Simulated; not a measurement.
# S8Zn4, r2SCAN: a self-consistent calculation at fixed positions

Program: an electronic-structure code (development build), plane waves with its own PAW datasets. The cell is a known structure type with other elements put in, then strained and with its atoms displaced. It was generated, and needn't be a real material.

## Input

Lengths are in Å, energies in eV and positions fractional. Keys for the starting density, mixing and convergence are left out.

```yaml
crystal:
  lattice:
    - [5.95835, -0.046316, -0.036992]
    - [-0.055301, 6.94674, -0.332411]
    - [-0.035166, -0.264658, 5.57816]
  atoms:
    - { symbol: S, position: [0.067346, 0.611026, 0.017197] }
    - { symbol: S, position: [0.900774, 0.382113, 0.538539] }
    - { symbol: S, position: [0.419443, 0.113954, 0.504636] }
    - { symbol: S, position: [0.585516, 0.88345, 0.011525] }
    - { symbol: Zn, position: [0.082946, 0.102367, 0.378385] }
    - { symbol: Zn, position: [0.914151, 0.865219, 0.8525] }
    - { symbol: Zn, position: [0.421109, 0.630957, 0.897298] }
    - { symbol: Zn, position: [0.573711, 0.357148, 0.390333] }
    - { symbol: S, position: [0.095559, 0.114514, 0.990358] }
    - { symbol: S, position: [0.881864, 0.883079, 0.519669] }
    - { symbol: S, position: [0.419864, 0.624728, 0.486998] }
    - { symbol: S, position: [0.579005, 0.365893, 0.965654] }
kpoints:
  mp_grid: { grid: [3, 3, 3], shift: [0.0, 0.5, 0.0] }
magnetization:
  spin_polarized: false
scf:
  occupations: { method: fermi_dirac, width: 0.0113 }
  lower_state_search: "off"
hamiltonian:
  pseudopotentials: { kind: paw }
  xc: r2scan
basis:
  ecutwfc: 500
```

## Result

- Free energy: -20544.6785 eV per cell, -1712.0565 eV per atom (its zero depends on the PAW datasets)
- Energy extrapolated to zero smearing: -20544.6741 eV per cell
- Valence electrons: 96
- k-points at the start of the run: 14
- Spin: not polarised

Electrons near each atom are the smooth valence density's integral over a sphere (radii in Å: S 1.32, Zn 1.40). The spheres may overlap, only waves up to 11 Å⁻¹ are summed, and the values aren't ionic charges.

| Atom | Electrons |
|---|---|
| S 1 | 5.16 |
| S 2 | 5.22 |
| S 3 | 5.37 |
| S 4 | 5.40 |
| Zn 5 | 11.98 |
| Zn 6 | 12.51 |
| Zn 7 | 12.10 |
| Zn 8 | 12.16 |
| S 9 | 5.34 |
| S 10 | 5.61 |
| S 11 | 5.26 |
| S 12 | 5.19 |

Long-wave Fourier components of the smooth valence density, as the integral over the cell of the density times exp(-iG·r), in electrons:

| h k l | d, Å | Re | Im |
|---|---|---|---|
| 0 1 0 | 6.923 | 2.33 | 0.87 |
| 1 0 0 | 5.957 | -1.50 | 1.32 |
| 0 0 1 | 5.559 | -0.97 | 2.67 |
| 1 -1 0 | 4.553 | 23.6 | -1.94 |
| 0 1 -1 | 4.551 | 15.2 | 20.7 |
| 1 1 0 | 4.479 | 22.7 | 1.70 |
| 0 1 1 | 4.146 | -19.3 | 18.9 |
| 1 0 -1 | 4.092 | 2.74 | -3.40 |
| 1 0 1 | 4.037 | -3.23 | 0.22 |
| 1 1 -1 | 3.617 | 6.84 | 6.93 |
| 1 -1 1 | 3.616 | -8.02 | 11.8 |
| 0 2 0 | 3.461 | 0.76 | 0.11 |
| 1 -1 -1 | 3.436 | 5.96 | 9.32 |
| 1 1 1 | 3.371 | -9.60 | 5.58 |

This state isn't known to be the ground state.
